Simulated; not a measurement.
# Sn4Co2, a composed functional: a self-consistent calculation at fixed positions

Program: an electronic-structure code (development build), plane waves with its own PAW datasets. The cell matches entry 1524261 of the Crystallography Open Database, at 1.008 times its volume per atom.

## Input

Lengths are in Å, energies in eV and positions fractional. Keys for the starting density, mixing and convergence are left out.

```yaml
crystal:
  lattice:
    - [-3.191196, 3.191196, 2.735956]
    - [3.191196, -3.191196, 2.735956]
    - [3.191196, 3.191196, -2.735956]
  atoms:
    - { symbol: Sn, position: [0.658, 0.158, 0.816] }
    - { symbol: Sn, position: [0.158, 0.342, 0.5] }
    - { symbol: Sn, position: [0.342, 0.842, 0.184] }
    - { symbol: Sn, position: [0.842, 0.658, 0.5] }
    - { symbol: Co, position: [0.25, 0.25, 0.0] }
    - { symbol: Co, position: [0.75, 0.75, 0.0] }
kpoints:
  mp_grid: { grid: [4, 4, 4], shift: [0.5, 0.5, 0.5] }
magnetization:
  spin_polarized: false
scf:
  occupations: { method: fermi_dirac }
  lower_state_search: "off"
hamiltonian:
  pseudopotentials: { kind: paw }
  xc: { exchange: r2scan, correlation: pbe }
basis:
  ecutwfc: 500
```

## Result

- Free energy: -34414.1892 eV per cell, -5735.6982 eV per atom (its zero depends on the PAW datasets)
- Energy extrapolated to zero smearing: -34414.1458 eV per cell
- Valence electrons: 90
- k-points at the start of the run: 11
- Spin: not polarised

Electrons near each atom are the smooth valence density's integral over a sphere (radii in Å: Sn 1.40, Co 1.39). The spheres may overlap, only waves up to 11 Å⁻¹ are summed, and the values aren't ionic charges.

| Atom | Electrons |
|---|---|
| Sn 1 | 12.27 |
| Sn 2 | 12.27 |
| Sn 3 | 12.27 |
| Sn 4 | 12.27 |
| Co 5 | 16.68 |
| Co 6 | 16.68 |

Long-wave Fourier components of the smooth valence density, as its integral over the cell times exp(-iG·r), in electrons:

| h k l | d, Å | Re | Im |
|---|---|---|---|
| 0 0 1 | 4.513 | 16.8 | 0.00 |
| 1 -1 0 | 4.513 | 16.8 | 0.00 |
| 1 -1 1 | 3.191 | 12.4 | 0.00 |
| 1 -1 -1 | 3.191 | 12.4 | 0.00 |
| 1 1 -1 | 2.736 | 5.93 | 0.00 |
| 0 1 1 | 2.531 | 21.2 | 0.00 |
| 0 1 -2 | 2.531 | -21.2 | 0.00 |
| 1 0 1 | 2.531 | -21.2 | 0.00 |
| 1 0 -2 | 2.531 | 21.2 | 0.00 |
| 1 -2 0 | 2.531 | -21.2 | 0.00 |
| 1 -2 1 | 2.531 | 21.2 | 0.00 |
| 2 -1 0 | 2.531 | 21.2 | 0.00 |
| 2 -1 -1 | 2.531 | -21.2 | 0.00 |
| 0 2 -1 | 2.340 | -29.3 | 0.00 |

This state isn't known to be the ground state.
